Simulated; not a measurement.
# Cd4As6Cs2, r2SCAN: a self-consistent calculation at fixed positions

Program: an electronic-structure code (development build), plane waves with its own PAW datasets. The cell is a known structure type with other elements put in, at an estimated volume. It was generated, and needn't be a real material.

## Input

Lengths are in Å, energies in eV and positions fractional. Keys for the starting density, mixing and convergence are left out.

```yaml
crystal:
  lattice:
    - [4.200027, 4.77656, 0.0]
    - [4.200027, -4.77656, 0.0]
    - [1.463338, 0.0, -7.781721]
  atoms:
    - { symbol: Cd, position: [0.3895, 0.1007, 0.71] }
    - { symbol: Cd, position: [0.8993, 0.6105, 0.79] }
    - { symbol: Cd, position: [0.6105, 0.8993, 0.29] }
    - { symbol: Cd, position: [0.1007, 0.3895, 0.21] }
    - { symbol: As, position: [0.1715, 0.0771, 0.0307] }
    - { symbol: As, position: [0.9229, 0.8285, 0.4693] }
    - { symbol: As, position: [0.8285, 0.9229, 0.9693] }
    - { symbol: As, position: [0.0771, 0.1715, 0.5307] }
    - { symbol: As, position: [0.7905, 0.2095, 0.75] }
    - { symbol: As, position: [0.2095, 0.7905, 0.25] }
    - { symbol: Cs, position: [0.3736, 0.6264, 0.75] }
    - { symbol: Cs, position: [0.6264, 0.3736, 0.25] }
kpoints:
  mp_grid: { grid: [3, 3, 3], shift: [0.0, 0.0, 0.5] }
magnetization:
  spin_polarized: false
scf:
  occupations: { method: fermi_dirac }
  lower_state_search: "off"
hamiltonian:
  pseudopotentials: { kind: paw }
  xc: r2scan
basis:
  ecutwfc: 500
```

## Result

- Free energy: -73630.4591 eV per cell, -6135.8716 eV per atom (its zero depends on the PAW datasets)
- Energy extrapolated to zero smearing: -73630.3536 eV per cell
- Valence electrons: 188
- k-points at the start of the run: 10
- Spin: not polarised

Electrons near each atom are the smooth valence density's integral over a sphere (radii in Å: Cd 1.40, As 1.40, Cs 1.40). The spheres may overlap, only waves up to 11 Å⁻¹ are summed, and the values aren't ionic charges.

| Atom | Electrons |
|---|---|
| Cd 1 | 18.86 |
| Cd 2 | 18.86 |
| Cd 3 | 18.86 |
| Cd 4 | 18.86 |
| As 5 | 14.20 |
| As 6 | 14.20 |
| As 7 | 14.20 |
| As 8 | 14.20 |
| As 9 | 14.19 |
| As 10 | 14.19 |
| Cs 11 | 6.74 |
| Cs 12 | 6.74 |

Long-wave Fourier components of the smooth valence density, as its integral over the cell times exp(-iG·r), in electrons:

| h k l | d, Å | Re | Im |
|---|---|---|---|
| 0 1 0 | 6.246 | 35.5 | 0.00 |
| 1 0 0 | 6.246 | 35.5 | 0.00 |
| 0 1 1 | 5.242 | 13.8 | 0.00 |
| 1 0 1 | 5.242 | -13.8 | 0.00 |
| 1 -1 0 | 4.777 | 3.13 | 0.00 |
| 0 1 -1 | 4.569 | -19.9 | 0.00 |
| 1 0 -1 | 4.569 | 19.9 | 0.00 |
| 1 1 0 | 4.128 | -30.2 | 0.00 |
| 1 -1 1 | 4.071 | 33.7 | 0.00 |
| 1 -1 -1 | 4.071 | -33.7 | 0.00 |
| 0 0 2 | 3.891 | -43.5 | 0.00 |
| 0 1 2 | 3.532 | -1.91 | 0.00 |
| 1 0 2 | 3.532 | -1.91 | 0.00 |
| 1 1 2 | 3.135 | 4.33 | 0.00 |

This state isn't known to be the ground state.
